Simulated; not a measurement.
# BiCl4Cu2S2, r2SCAN: a self-consistent calculation at fixed positions

Program: an electronic-structure code (development build), plane waves with its own PAW datasets. The cell is a crystal's, with a point defect. It was generated, and needn't be a real material.

## Input

Lengths are in Å, energies in eV and positions fractional. Keys for the starting density, mixing and convergence are left out.

```yaml
crystal:
  lattice:
    - [3.983843, -0.003599, -0.000955]
    - [1.997718, -6.35813, 0.023908]
    - [0.002069, 0.032793, -8.553417]
  atoms:
    - { symbol: Bi, position: [0.687325, 0.596504, 0.249254] }
    - { symbol: Cl, position: [0.349832, 0.296839, 0.438966] }
    - { symbol: Cl, position: [0.638505, 0.705825, 0.938718] }
    - { symbol: Cl, position: [0.650142, 0.69447, 0.564614] }
    - { symbol: Cl, position: [0.351173, 0.295494, 0.063403] }
    - { symbol: Cu, position: [0.012041, 0.994252, 0.492197] }
    - { symbol: Cu, position: [0.017886, 0.012122, 0.994478] }
    - { symbol: S, position: [0.937008, 0.122038, 0.746612] }
    - { symbol: S, position: [0.038387, 0.890746, 0.261822] }
kpoints:
  mp_grid: { grid: [5, 3, 2], shift: [0.5, 0.0, 0.0] }
magnetization:
  spin_polarized: false
scf:
  occupations: { method: fermi_dirac }
  lower_state_search: "off"
hamiltonian:
  pseudopotentials: { kind: paw }
  xc: r2scan
basis:
  ecutwfc: 500
```

## Result

- Free energy: -31822.2605 eV per cell, -3535.8067 eV per atom (its zero depends on the PAW datasets)
- Energy extrapolated to zero smearing: -31822.1167 eV per cell
- Valence electrons: 93
- k-points at the start of the run: 16
- Spin: not polarised

Electrons near each atom are the smooth valence density's integral over a sphere (radii in Å: Bi 1.40, Cl 1.28, Cu 1.40, S 1.32). The spheres may overlap, only waves up to 11 Å⁻¹ are summed, and the values aren't ionic charges.

| Atom | Electrons |
|---|---|
| Bi 1 | 12.51 |
| Cl 2 | 6.12 |
| Cl 3 | 6.13 |
| Cl 4 | 6.12 |
| Cl 5 | 6.14 |
| Cu 6 | 18.44 |
| Cu 7 | 18.18 |
| S 8 | 5.04 |
| S 9 | 5.47 |

Long-wave Fourier components of the smooth valence density, as its integral over the cell times exp(-iG·r), in electrons:

| h k l | d, Å | Re | Im |
|---|---|---|---|
| 0 0 1 | 8.553 | -0.43 | -13.6 |
| 0 1 0 | 6.356 | 25.1 | 5.96 |
| 0 1 -1 | 5.121 | -4.43 | -10.6 |
| 0 1 1 | 5.083 | 4.38 | 6.80 |
| 0 0 2 | 4.277 | 28.4 | 2.85 |
| 1 1 0 | 3.804 | 25.1 | -12.9 |
| 1 0 0 | 3.800 | 23.4 | 6.06 |
| 0 1 -2 | 3.561 | 30.1 | -8.88 |
| 0 1 2 | 3.536 | 29.3 | -2.45 |
| 1 1 -1 | 3.478 | 0.41 | -4.31 |
| 1 0 1 | 3.476 | 0.56 | 2.35 |
| 1 1 1 | 3.473 | -1.50 | -0.57 |
| 1 0 -1 | 3.469 | -1.80 | -3.53 |
| 0 2 0 | 3.178 | 20.6 | -9.04 |

This state isn't known to be the ground state.
